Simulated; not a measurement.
# K2CaB2O6, r2SCAN: a self-consistent calculation at fixed positions

Program: an electronic-structure code (development build), plane waves with its own PAW datasets. The cell is a known structure type with other elements put in, then strained and with its atoms displaced. It was generated, and needn't be a real material.

## Input

Lengths are in Å, energies in eV and positions fractional. Keys for the starting density, mixing and convergence are left out.

```yaml
crystal:
  lattice:
    - [5.22307, 0.031233, -0.123657]
    - [-2.584486, 4.750067, 0.130171]
    - [-2.741471, 1.661618, 6.007179]
  atoms:
    - { symbol: K, position: [0.212641, 0.784759, 0.637702] }
    - { symbol: K, position: [0.784423, 0.200386, 0.375252] }
    - { symbol: Ca, position: [0.994331, 0.996756, 0.003287] }
    - { symbol: B, position: [0.590774, 0.403516, 0.775454] }
    - { symbol: B, position: [0.420458, 0.582521, 0.23519] }
    - { symbol: O, position: [0.725042, 0.273463, 0.763256] }
    - { symbol: O, position: [0.732492, 0.693039, 0.760468] }
    - { symbol: O, position: [0.310319, 0.27071, 0.761566] }
    - { symbol: O, position: [0.265115, 0.726378, 0.236447] }
    - { symbol: O, position: [0.699201, 0.731135, 0.243985] }
    - { symbol: O, position: [0.2865, 0.306042, 0.242135] }
kpoints:
  mp_grid: { grid: [4, 4, 3], shift: [0.5, 0.0, 0.0] }
magnetization:
  spin_polarized: false
scf:
  occupations: { method: fermi_dirac }
  lower_state_search: "off"
hamiltonian:
  pseudopotentials: { kind: paw }
  xc: r2scan
basis:
  ecutwfc: 500
```

## Result

- Free energy: -8639.5044 eV per cell, -785.4095 eV per atom (its zero depends on the PAW datasets)
- Energy extrapolated to zero smearing: -8639.4022 eV per cell
- Valence electrons: 70
- k-points at the start of the run: 24
- Spin: not polarised

Electrons near each atom are the smooth valence density's integral over a sphere (radii in Å: K 1.40, Ca 1.40, B 1.15, O 0.95). The spheres may overlap, only waves up to 11 Å⁻¹ are summed, and the values aren't ionic charges.

| Atom | Electrons |
|---|---|
| K 1 | 7.87 |
| K 2 | 7.87 |
| Ca 3 | 8.71 |
| B 4 | 6.58 |
| B 5 | 6.20 |
| O 6 | 5.94 |
| O 7 | 5.82 |
| O 8 | 5.90 |
| O 9 | 5.81 |
| O 10 | 5.91 |
| O 11 | 5.88 |

Long-wave Fourier components of the smooth valence density, as its integral over the cell times exp(-iG·r), in electrons:

| h k l | d, Å | Re | Im |
|---|---|---|---|
| 0 0 1 | 5.916 | 0.88 | 0.20 |
| 0 1 0 | 4.567 | 1.03 | 0.17 |
| 1 -1 -1 | 4.470 | 0.69 | 0.38 |
| 1 0 0 | 4.425 | 0.28 | 0.57 |
| 0 1 1 | 4.250 | 7.84 | -0.23 |
| 1 0 -1 | 4.131 | 7.91 | -0.26 |
| 1 -1 0 | 3.962 | 7.83 | -0.81 |
| 1 -1 -2 | 3.269 | -0.29 | 1.23 |
| 0 1 -1 | 3.200 | -0.23 | 0.60 |
| 1 0 1 | 3.151 | 0.26 | -0.08 |
| 0 0 2 | 2.958 | -24.1 | 0.43 |
| 0 1 2 | 2.888 | 23.8 | -0.53 |
| 1 0 -2 | 2.849 | 23.8 | 1.25 |
| 1 1 0 | 2.728 | 9.90 | 1.80 |

This state isn't known to be the ground state.
